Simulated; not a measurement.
# Ag4Au4Sb4As, PBE: a self-consistent calculation at fixed positions

Program: an electronic-structure code (development build), plane waves with its own PAW datasets. The cell is a crystal's, with a point defect. It was generated, and needn't be a real material.

## Input

Lengths are in Å, energies in eV and positions fractional. Keys for the starting density, mixing and convergence are left out.

```yaml
crystal:
  lattice:
    - [-3.307472, 6.665581, 3.35913]
    - [3.323166, -3.29793, 6.664232]
    - [3.34042, 3.342448, 0.013632]
  atoms:
    - { symbol: Ag, position: [0.240176, 0.378519, 0.880632] }
    - { symbol: Ag, position: [0.249165, 0.881538, 0.416021] }
    - { symbol: Ag, position: [0.742738, 0.116823, 0.598642] }
    - { symbol: Ag, position: [0.761891, 0.634692, 0.145956] }
    - { symbol: Au, position: [0.119928, 0.193473, 0.414908] }
    - { symbol: Au, position: [0.112405, 0.68023, 0.978049] }
    - { symbol: Au, position: [0.61166, 0.952081, 0.183923] }
    - { symbol: Au, position: [0.626276, 0.432106, 0.681988] }
    - { symbol: Sb, position: [0.991571, 0.005706, 0.002396] }
    - { symbol: Sb, position: [0.026236, 0.50674, 0.481768] }
    - { symbol: Sb, position: [0.500765, 0.74354, 0.742559] }
    - { symbol: Sb, position: [0.51617, 0.249542, 0.224933] }
    - { symbol: As, position: [0.928218, 0.888369, 0.514049] }
kpoints:
  mp_grid: { grid: [3, 3, 4], shift: [0.0, 0.0, 0.5] }
magnetization:
  spin_polarized: false
scf:
  occupations: { method: fermi_dirac }
  lower_state_search: "off"
hamiltonian:
  pseudopotentials: { kind: paw }
  xc: pbe
basis:
  ecutwfc: 420
```

## Result

- Free energy: -113751.4553 eV per cell, -8750.1119 eV per atom (its zero depends on the PAW datasets)
- Energy extrapolated to zero smearing: -113751.3628 eV per cell
- Valence electrons: 227
- k-points at the start of the run: 18
- Spin: not polarised

Electrons near each atom are the smooth valence density's integral over a sphere (radii in Å: Ag 1.40, Au 1.40, Sb 1.40, As 1.40). The spheres may overlap, only waves up to 11 Å⁻¹ are summed, and the values aren't ionic charges.

| Atom | Electrons |
|---|---|
| Ag 1 | 17.97 |
| Ag 2 | 18.06 |
| Ag 3 | 18.10 |
| Ag 4 | 17.98 |
| Au 5 | 17.92 |
| Au 6 | 17.92 |
| Au 7 | 17.91 |
| Au 8 | 17.82 |
| Sb 9 | 13.18 |
| Sb 10 | 13.03 |
| Sb 11 | 12.94 |
| Sb 12 | 13.00 |
| As 13 | 14.25 |

Long-wave Fourier components of the smooth valence density, as its integral over the cell times exp(-iG·r), in electrons:

| h k l | d, Å | Re | Im |
|---|---|---|---|
| 0 1 0 | 8.029 | 11.2 | 7.63 |
| 1 0 0 | 7.697 | 14.5 | 6.42 |
| 1 -1 0 | 6.090 | 8.12 | -1.31 |
| 1 1 0 | 5.142 | 1.77 | 17.4 |
| 1 0 1 | 4.522 | -6.80 | -9.73 |
| 0 0 1 | 4.513 | -14.4 | -6.51 |
| 0 1 1 | 4.028 | -13.8 | -8.33 |
| 1 -1 1 | 4.018 | -10.2 | 6.32 |
| 0 2 0 | 4.014 | 4.72 | 7.60 |
| 1 1 1 | 3.867 | -21.6 | 50.5 |
| 2 0 0 | 3.848 | -4.59 | -52.2 |
| 0 1 -1 | 3.846 | -24.3 | 40.6 |
| 1 -2 0 | 3.833 | -13.8 | 41.7 |
| 2 -1 0 | 3.722 | 19.1 | 4.79 |

This state isn't known to be the ground state.
